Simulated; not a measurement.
# Se4Na4K4, a composed functional: a self-consistent calculation at fixed positions

Program: an electronic-structure code (development build), plane waves with its own PAW datasets. The cell is strained, with displaced atoms. It was generated, and needn't be a real material.

## Input

Lengths are in Å, energies in eV and positions fractional. Keys for the starting density, mixing and convergence are left out.

```yaml
crystal:
  lattice:
    - [8.027852, -0.008111, 0.001137]
    - [-0.004846, 4.799193, -0.004038]
    - [0.00122, -0.007251, 8.629442]
  atoms:
    - { symbol: Se, position: [0.2179, 0.254707, 0.406952] }
    - { symbol: Se, position: [0.266436, 0.780221, 0.896683] }
    - { symbol: Se, position: [0.729458, 0.282645, 0.116954] }
    - { symbol: Se, position: [0.77278, 0.771669, 0.619673] }
    - { symbol: Na, position: [0.360394, 0.267326, 0.079936] }
    - { symbol: Na, position: [0.120792, 0.737781, 0.553962] }
    - { symbol: Na, position: [0.87445, 0.267528, 0.43317] }
    - { symbol: Na, position: [0.67063, 0.748386, 0.946421] }
    - { symbol: K, position: [0.465549, 0.228641, 0.694662] }
    - { symbol: K, position: [0.029604, 0.76164, 0.207825] }
    - { symbol: K, position: [0.971409, 0.2888, 0.800367] }
    - { symbol: K, position: [0.51462, 0.717346, 0.295645] }
kpoints:
  mp_grid: { grid: [3, 4, 2], shift: [0.0, 0.5, 0.5] }
magnetization:
  spin_polarized: false
scf:
  occupations: { method: cold, width: 0.054 }
  lower_state_search: "off"
hamiltonian:
  pseudopotentials: { kind: paw }
  xc: { exchange: pbe, correlation: lda }
basis:
  ecutwfc: 420
```

## Result

- Free energy: -34268.6864 eV per cell, -2855.7239 eV per atom (its zero depends on the PAW datasets)
- Energy extrapolated to zero smearing: -34268.6864 eV per cell
- Valence electrons: 136
- k-points at the start of the run: 12
- Spin: not polarised

Electrons near each atom are the smooth valence density's integral over a sphere (radii in Å: Se 1.40, Na 1.40, K 1.40). The spheres may overlap, only waves up to 11 Å⁻¹ are summed, and the values aren't ionic charges.

| Atom | Electrons |
|---|---|
| Se 1 | 15.13 |
| Se 2 | 15.06 |
| Se 3 | 15.11 |
| Se 4 | 15.09 |
| Na 5 | 8.27 |
| Na 6 | 8.34 |
| Na 7 | 8.32 |
| Na 8 | 8.31 |
| K 9 | 7.87 |
| K 10 | 7.86 |
| K 11 | 7.86 |
| K 12 | 7.86 |

Long-wave Fourier components of the smooth valence density, as the integral over the cell of the density times exp(-iG·r), in electrons:

| h k l | d, Å | Re | Im |
|---|---|---|---|
| 0 0 1 | 8.629 | -1.09 | -1.14 |
| 1 0 0 | 8.028 | 4.29 | 0.17 |
| 1 0 1 | 5.878 | -17.5 | 3.32 |
| 1 0 -1 | 5.877 | -15.8 | 1.00 |
| 0 1 0 | 4.799 | -2.72 | 0.07 |
| 0 0 2 | 4.315 | 10.5 | -2.32 |
| 0 1 -1 | 4.197 | 19.4 | -2.78 |
| 0 1 1 | 4.191 | -21.0 | 8.01 |
| 1 -1 0 | 4.123 | 0.91 | -4.27 |
| 1 1 0 | 4.116 | -2.43 | -2.26 |
| 2 0 0 | 4.014 | -31.0 | 0.38 |
| 1 0 2 | 3.801 | 33.1 | 0.22 |
| 1 0 -2 | 3.800 | -27.9 | -8.16 |
| 1 -1 1 | 3.722 | -18.0 | -6.45 |

This state isn't known to be the ground state.
